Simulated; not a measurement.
# Ba2Ru2S4, PBE: a self-consistent calculation at fixed positions

Program: an electronic-structure code (development build), plane waves with its own PAW datasets. The cell is a known structure type with other elements put in, then strained and with its atoms displaced. It was generated, and needn't be a real material.

## Input

Lengths are in Å, energies in eV and positions fractional. Keys for the starting density, mixing and convergence are left out.

```yaml
crystal:
  lattice:
    - [4.221185, -0.008789, -0.011627]
    - [-0.00989, 4.637434, 0.013778]
    - [-0.02577, 0.027137, 9.112409]
  atoms:
    - { symbol: Ba, position: [0.271925, 0.733412, 0.329077] }
    - { symbol: Ba, position: [0.734086, 0.207068, 0.68898] }
    - { symbol: Ru, position: [0.737966, 0.228742, 0.0798] }
    - { symbol: Ru, position: [0.289847, 0.706667, 0.915719] }
    - { symbol: S, position: [0.756195, 0.744803, 0.029249] }
    - { symbol: S, position: [0.255286, 0.271414, 0.91012] }
    - { symbol: S, position: [0.6691, 0.232308, 0.343574] }
    - { symbol: S, position: [0.244775, 0.723749, 0.640295] }
kpoints:
  mp_grid: { grid: [4, 4, 2], shift: [0.0, 0.5, 0.5] }
magnetization:
  spin_polarized: false
scf:
  occupations: { method: fermi_dirac }
  lower_state_search: "off"
hamiltonian:
  pseudopotentials: { kind: paw }
  xc: pbe
basis:
  ecutwfc: 420
```

## Result

- Free energy: -27271.1007 eV per cell, -3408.8876 eV per atom (its zero depends on the PAW datasets)
- Energy extrapolated to zero smearing: -27271.0108 eV per cell
- Valence electrons: 76
- k-points at the start of the run: 16
- Spin: not polarised

Electrons near each atom are the smooth valence density's integral over a sphere (radii in Å: Ba 1.40, Ru 1.40, S 1.32). The spheres may overlap, only waves up to 11 Å⁻¹ are summed, and the values aren't ionic charges.

| Atom | Electrons |
|---|---|
| Ba 1 | 7.44 |
| Ba 2 | 7.44 |
| Ru 3 | 15.11 |
| Ru 4 | 15.58 |
| S 5 | 5.68 |
| S 6 | 5.81 |
| S 7 | 5.42 |
| S 8 | 5.37 |

Long-wave Fourier components of the smooth valence density, as its integral over the cell times exp(-iG·r), in electrons:

| h k l | d, Å | Re | Im |
|---|---|---|---|
| 0 0 1 | 9.112 | 22.2 | 2.38 |
| 0 1 0 | 4.637 | -1.67 | -0.25 |
| 0 0 2 | 4.556 | 8.60 | 3.27 |
| 1 0 0 | 4.221 | -7.15 | -0.14 |
| 0 1 1 | 4.143 | -7.70 | -2.57 |
| 0 1 -1 | 4.123 | 3.58 | 0.89 |
| 1 0 -1 | 3.838 | -12.2 | 1.39 |
| 1 0 1 | 3.822 | 8.66 | 2.64 |
| 0 1 2 | 3.260 | -15.2 | -2.16 |
| 0 1 -2 | 3.240 | 12.2 | 6.29 |
| 1 -1 0 | 3.128 | -25.8 | 6.50 |
| 1 1 0 | 3.115 | 26.4 | 6.24 |
| 1 0 -2 | 3.105 | -21.1 | 4.19 |
| 1 0 2 | 3.088 | 20.1 | -2.20 |

This state isn't known to be the ground state.
